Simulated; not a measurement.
# N6FeC6Ag3, a composed functional +U: a self-consistent calculation at fixed positions

Program: an electronic-structure code (development build), plane waves with its own PAW datasets. The cell is a slab in vacuum. It was generated, and needn't be a real material.

## Input

Lengths are in Å, energies in eV and positions fractional. Keys for the starting density, mixing and convergence are left out.

```yaml
crystal:
  lattice:
    - [6.621865, 0.0, 0.0]
    - [3.311652, 5.811337, 0.0]
    - [0.0, 0.0, 22.8333092]
  atoms:
    - { symbol: "N", position: [0.333265, 0.010099, 0.55202257] }
    - { symbol: "N", position: [0.649466, 0.350637, 0.55161457] }
    - { symbol: "N", position: [0.993615, 0.669558, 0.55150652] }
    - { symbol: "N", position: [0.339806, 0.656772, 0.37275341] }
    - { symbol: "N", position: [0.653522, 0.002526, 0.37226317] }
    - { symbol: "N", position: [0.001384, 0.343794, 0.37372261] }
    - { symbol: Fe, position: [0.994339, 0.007752, 0.46173084] }
    - { symbol: C, position: [0.219834, 0.008046, 0.51533823] }
    - { symbol: C, position: [0.771992, 0.229128, 0.51327647] }
    - { symbol: C, position: [0.994972, 0.780617, 0.51426743] }
    - { symbol: C, position: [0.225112, 0.78086, 0.4113447] }
    - { symbol: C, position: [0.77304, 0.001093, 0.40929987] }
    - { symbol: C, position: [0.995386, 0.229581, 0.4101078] }
    - { symbol: Ag, position: [0.490225, 0.014289, 0.62741431] }
    - { symbol: Ag, position: [0.488148, 0.51416, 0.62773683] }
    - { symbol: Ag, position: [0.991356, 0.511287, 0.62747559] }
kpoints:
  mp_grid: { grid: [3, 3, 1], shift: [0.0, 0.0, 0.0] }
magnetization:
  spin_polarized: false
scf:
  occupations: { method: fermi_dirac, width: 0.0136 }
  lower_state_search: "off"
hamiltonian:
  pseudopotentials: { kind: paw }
  xc: { exchange: b88, correlation: pbe }
  hubbard:
    projectors: all-electron-ortho-atomic
    sites: [{ species: Fe, l: d, u_eff: 5.78 }]
efield:
  axis: 3
  dipole_correction: true
  amplitude: -0.036
basis:
  ecutwfc: 420
```

## Result

- Free energy: -31113.5251 eV per cell, -1944.5953 eV per atom (its zero depends on the PAW datasets)
- Energy extrapolated to zero smearing: -31113.5200 eV per cell
- Valence electrons: 127
- k-points at the start of the run: 5
- Spin: not polarised

Electrons near each atom are the smooth valence density's integral over a sphere (radii in Å: N 1.02, Fe 1.40, C 1.06, Ag 1.40). The spheres may overlap, only waves up to 11 Å⁻¹ are summed, and the values aren't ionic charges.

| Atom | Electrons |
|---|---|
| N 1 | 5.46 |
| N 2 | 5.28 |
| N 3 | 5.45 |
| N 4 | 5.09 |
| N 5 | 5.19 |
| N 6 | 5.22 |
| Fe 7 | 17.16 |
| C 8 | 4.73 |
| C 9 | 4.48 |
| C 10 | 4.72 |
| C 11 | 4.51 |
| C 12 | 4.66 |
| C 13 | 4.72 |
| Ag 14 | 17.95 |
| Ag 15 | 17.92 |
| Ag 16 | 17.93 |

Eigenvalues of the Hubbard occupation matrices (for one spin):

- Fe 7 3d: 0.23 0.56 0.57 0.94 0.95

Long-wave Fourier components of the smooth valence density, as the integral over the cell of the density times exp(-iG·r), in electrons:

| h k l | d, Å | Re | Im |
|---|---|---|---|
| 0 0 1 | 22.833 | -101 | 25.4 |
| 0 0 2 | 11.417 | 39.4 | -33.6 |
| 0 0 3 | 7.611 | 21.2 | 19.9 |
| 0 1 0 | 5.811 | 5.61 | 0.17 |
| 1 1 0 | 5.754 | 5.39 | 0.38 |
| 1 0 0 | 5.753 | 5.53 | -0.86 |
| 0 0 4 | 5.708 | -48.6 | 5.35 |
| 0 1 1 | 5.632 | -10.8 | -16.9 |
| 0 1 -1 | 5.632 | -8.61 | 17.2 |
| 1 1 1 | 5.580 | -9.83 | -17.0 |
| 1 1 -1 | 5.580 | -9.15 | 16.7 |
| 1 0 1 | 5.579 | -8.51 | -16.5 |
| 1 0 -1 | 5.579 | -10.8 | 17.4 |
| 0 1 2 | 5.179 | 20.3 | 24.6 |

This state isn't known to be the ground state. Spin polarisation was switched off, and a magnetic state may lie much lower.
